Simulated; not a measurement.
# Nd2Se2, revPBE with spin-orbit coupling: a self-consistent calculation at fixed positions

Program: an electronic-structure code (development build), plane waves with its own PAW datasets. The cell is a known structure type with other elements put in, at an estimated volume. It was generated, and needn't be a real material.

## Input

Lengths are in Å, energies in eV and positions fractional. Keys for the starting density, mixing and convergence are left out.

```yaml
crystal:
  lattice:
    - [3.0262, 3.0262, 6.0524]
    - [6.0524, 3.0262, 3.0262]
    - [3.0262, 6.0524, 3.0262]
  atoms:
    - { symbol: Nd, position: [0.25, 0.25, 0.25], spin: 3, spin_axis: [-0.80194, -0.17001, -0.5727] }
    - { symbol: Nd, position: [0.75, 0.75, 0.75], spin: 3, spin_axis: [-0.80194, -0.17001, -0.5727] }
    - { symbol: Se, position: [0.0, 0.0, 0.0] }
    - { symbol: Se, position: [0.5, 0.5, 0.5] }
kpoints:
  mp_grid: { grid: [5, 5, 5], shift: [0.5, 0.5, 0.5] }
magnetization:
  noncollinear: true
  spin_orbit: true
scf:
  occupations: { method: fermi_dirac }
hamiltonian:
  pseudopotentials: { kind: paw_fr }
  xc: revpbe
basis:
  ecutwfc: 420
```

## Result

- Free energy: -25645.9274 eV per cell, -6411.4818 eV per atom (its zero depends on the PAW datasets)
- Energy extrapolated to zero smearing: -25645.8098 eV per cell
- Valence electrons: 60
- k-points at the start of the run: 63
- Spin: spinor wavefunctions
- Total spin moment of the cell: about (-4.2, 5.9, -1.0) μB

Electrons near each atom are the smooth valence density's integral over a sphere (radii in Å: Nd 1.40, Se 1.40). The spheres may overlap, only waves up to 11 Å⁻¹ are summed, and the values aren't ionic charges. The spin moments are the program's own, under a smooth weight round each atom that overlaps its neighbours', so an atom can show some of a neighbour's spin and they needn't add up to the total.

| Atom | Electrons | Spin moment (x, y, z), μB |
|---|---|---|
| Nd 1 | 11.57 | -1.83, 2.56, -0.42 |
| Nd 2 | 11.57 | -1.83, 2.56, -0.42 |
| Se 3 | 15.16 | 0.01, -0.02, 0.00 |
| Se 4 | 15.16 | 0.01, -0.02, 0.00 |

Long-wave Fourier components of the smooth valence density, as its integral over the cell times exp(-iG·r), in electrons:

| h k l | d, Å | Re | Im |
|---|---|---|---|
| 0 1 1 | 3.494 | 8.26 | 0.00 |
| 1 0 1 | 3.494 | 8.26 | 0.00 |
| 1 1 0 | 3.494 | 8.26 | 0.00 |
| 2 2 2 | 3.494 | 8.28 | 0.00 |
| 1 1 2 | 3.026 | 35.4 | 0.00 |
| 1 2 1 | 3.026 | 35.4 | 0.00 |
| 2 1 1 | 3.026 | 35.4 | 0.00 |
| 0 1 -1 | 2.140 | 24.2 | 0.00 |
| 1 0 -1 | 2.140 | 24.2 | 0.00 |
| 1 -1 0 | 2.140 | 24.2 | 0.00 |
| 2 3 3 | 2.140 | 24.2 | 0.00 |
| 3 2 3 | 2.140 | 24.2 | 0.00 |
| 3 3 2 | 2.140 | 24.2 | 0.00 |
| 3 1 2 | 1.825 | 8.91 | 0.00 |

This state isn't known to be the ground state. An open f shell has many self-consistent states, and a run often ends in a higher one.
